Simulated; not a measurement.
# Ru4O8Zn2, r2SCAN: a self-consistent calculation at fixed positions

Program: an electronic-structure code (development build), plane waves with its own PAW datasets. The cell is a known structure type with other elements put in, at an estimated volume. It was generated, and needn't be a real material.

## Input

Lengths are in Å, energies in eV and positions fractional. Keys for the starting density, mixing and convergence are left out.

```yaml
crystal:
  lattice:
    - [0.0, 4.338489, 4.338489]
    - [4.338489, 0.0, 4.338489]
    - [4.338489, 4.338489, 0.0]
  atoms:
    - { symbol: Ru, position: [0.625, 0.625, 0.625] }
    - { symbol: Ru, position: [0.125, 0.625, 0.625] }
    - { symbol: Ru, position: [0.625, 0.625, 0.125] }
    - { symbol: Ru, position: [0.625, 0.125, 0.625] }
    - { symbol: O, position: [0.38, 0.38, 0.38] }
    - { symbol: O, position: [0.39, 0.87, 0.87] }
    - { symbol: O, position: [0.38, 0.38, 0.86] }
    - { symbol: O, position: [0.87, 0.39, 0.87] }
    - { symbol: O, position: [0.86, 0.38, 0.38] }
    - { symbol: O, position: [0.87, 0.87, 0.87] }
    - { symbol: O, position: [0.38, 0.86, 0.38] }
    - { symbol: O, position: [0.87, 0.87, 0.39] }
    - { symbol: Zn, position: [0.0, 0.0, 0.0] }
    - { symbol: Zn, position: [0.25, 0.25, 0.25] }
kpoints:
  mp_grid: { grid: [4, 4, 4], shift: [0.0, 0.0, 0.0] }
magnetization:
  spin_polarized: false
scf:
  occupations: { method: fermi_dirac }
  lower_state_search: "off"
hamiltonian:
  pseudopotentials: { kind: paw }
  xc: r2scan
basis:
  ecutwfc: 500
```

## Result

- Free energy: -34756.5093 eV per cell, -2482.6078 eV per atom (its zero depends on the PAW datasets)
- Energy extrapolated to zero smearing: -34756.2207 eV per cell
- Valence electrons: 136
- k-points at the start of the run: 8
- Spin: not polarised

Electrons near each atom are the smooth valence density's integral over a sphere (radii in Å: Ru 1.40, O 0.95, Zn 1.40). The spheres may overlap, only waves up to 11 Å⁻¹ are summed, and the values aren't ionic charges.

| Atom | Electrons |
|---|---|
| Ru 1 | 15.12 |
| Ru 2 | 15.12 |
| Ru 3 | 15.12 |
| Ru 4 | 15.12 |
| O 5 | 5.69 |
| O 6 | 5.69 |
| O 7 | 5.69 |
| O 8 | 5.69 |
| O 9 | 5.69 |
| O 10 | 5.69 |
| O 11 | 5.69 |
| O 12 | 5.69 |
| Zn 13 | 11.84 |
| Zn 14 | 11.84 |

Long-wave Fourier components of the smooth valence density, as its integral over the cell times exp(-iG·r), in electrons:

| h k l | d, Å | Re | Im |
|---|---|---|---|
| 0 0 1 | 5.010 | -9.57 | 9.57 |
| 0 1 0 | 5.010 | -9.57 | 9.57 |
| 1 0 0 | 5.010 | -9.57 | 9.57 |
| 1 1 1 | 5.010 | -9.57 | -9.57 |
| 0 1 -1 | 3.068 | 17.1 | 0.00 |
| 1 0 -1 | 3.068 | 17.1 | 0.00 |
| 1 1 2 | 3.068 | 17.1 | 0.00 |
| 1 2 1 | 3.068 | 17.1 | 0.00 |
| 1 -1 0 | 3.068 | 17.1 | 0.00 |
| 2 1 1 | 3.068 | 17.1 | 0.00 |
| 0 1 2 | 2.616 | 19.3 | 19.3 |
| 0 2 1 | 2.616 | 19.3 | 19.3 |
| 1 0 2 | 2.616 | 19.3 | 19.3 |
| 1 1 -1 | 2.616 | 19.3 | -19.3 |

This state isn't known to be the ground state.
